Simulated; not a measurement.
# Ir4Ce2Sn4, PBE: a self-consistent calculation at fixed positions

Program: an electronic-structure code (development build), plane waves with its own PAW datasets. The cell is strained, with displaced atoms. It was generated, and needn't be a real material.

## Input

Lengths are in Å, energies in eV and positions fractional. Keys for the starting density, mixing and convergence are left out.

```yaml
crystal:
  lattice:
    - [4.566773, 0.146274, 0.052655]
    - [0.146274, 4.340806, -0.015867]
    - [0.117551, -0.035422, 10.280154]
  atoms:
    - { symbol: Ir, position: [0.959567, 0.538004, 0.608588] }
    - { symbol: Ir, position: [0.538911, 0.023587, 0.356985] }
    - { symbol: Ce, position: [0.026261, 0.502921, 0.21479] }
    - { symbol: Ce, position: [0.496434, 0.944164, 0.761906] }
    - { symbol: Sn, position: [0.017288, 0.036376, 0.498459] }
    - { symbol: Sn, position: [0.524409, 0.502199, 0.486248] }
    - { symbol: Ir, position: [0.955488, 0.058956, 0.982348] }
    - { symbol: Ir, position: [0.51749, 0.487822, 0.989339] }
    - { symbol: Sn, position: [0.00956, 0.54376, 0.872604] }
    - { symbol: Sn, position: [0.536458, 0.93232, 0.111326] }
kpoints:
  mp_grid: { grid: [4, 4, 2], shift: [0.0, 0.5, 0.0] }
magnetization:
  spin_polarized: false
scf:
  occupations: { method: fermi_dirac }
  lower_state_search: "off"
hamiltonian:
  pseudopotentials: { kind: paw }
  xc: pbe
basis:
  ecutwfc: 420
```

## Result

- Free energy: -84990.6598 eV per cell, -8499.0660 eV per atom (its zero depends on the PAW datasets)
- Energy extrapolated to zero smearing: -84990.4083 eV per cell
- Valence electrons: 148
- k-points at the start of the run: 16
- Spin: not polarised

Electrons near each atom are the smooth valence density's integral over a sphere (radii in Å: Ir 1.40, Ce 1.40, Sn 1.40). The spheres may overlap, only waves up to 11 Å⁻¹ are summed, and the values aren't ionic charges.

| Atom | Electrons |
|---|---|
| Ir 1 | 16.36 |
| Ir 2 | 16.21 |
| Ce 3 | 9.30 |
| Ce 4 | 9.33 |
| Sn 5 | 12.69 |
| Sn 6 | 12.74 |
| Ir 7 | 16.37 |
| Ir 8 | 16.37 |
| Sn 9 | 12.88 |
| Sn 10 | 12.98 |

Long-wave Fourier components of the smooth valence density, as its integral over the cell times exp(-iG·r), in electrons:

| h k l | d, Å | Re | Im |
|---|---|---|---|
| 0 0 1 | 10.278 | 5.74 | 0.36 |
| 0 0 2 | 5.139 | 35.6 | 4.92 |
| 1 0 0 | 4.558 | -0.25 | 12.7 |
| 0 1 0 | 4.334 | -1.88 | 3.08 |
| 1 0 1 | 4.203 | -0.98 | 20.1 |
| 1 0 -1 | 4.131 | -2.98 | -17.8 |
| 0 1 -1 | 4.005 | 4.67 | 17.0 |
| 0 1 1 | 3.982 | -3.89 | -15.3 |
| 1 0 2 | 3.450 | 4.41 | -1.39 |
| 0 0 3 | 3.426 | 3.11 | 5.72 |
| 1 0 -2 | 3.371 | 1.80 | 13.0 |
| 0 1 -2 | 3.326 | -10.2 | -14.2 |
| 0 1 2 | 3.300 | 1.99 | 0.05 |
| 1 1 0 | 3.249 | -9.02 | -1.54 |

This state isn't known to be the ground state.
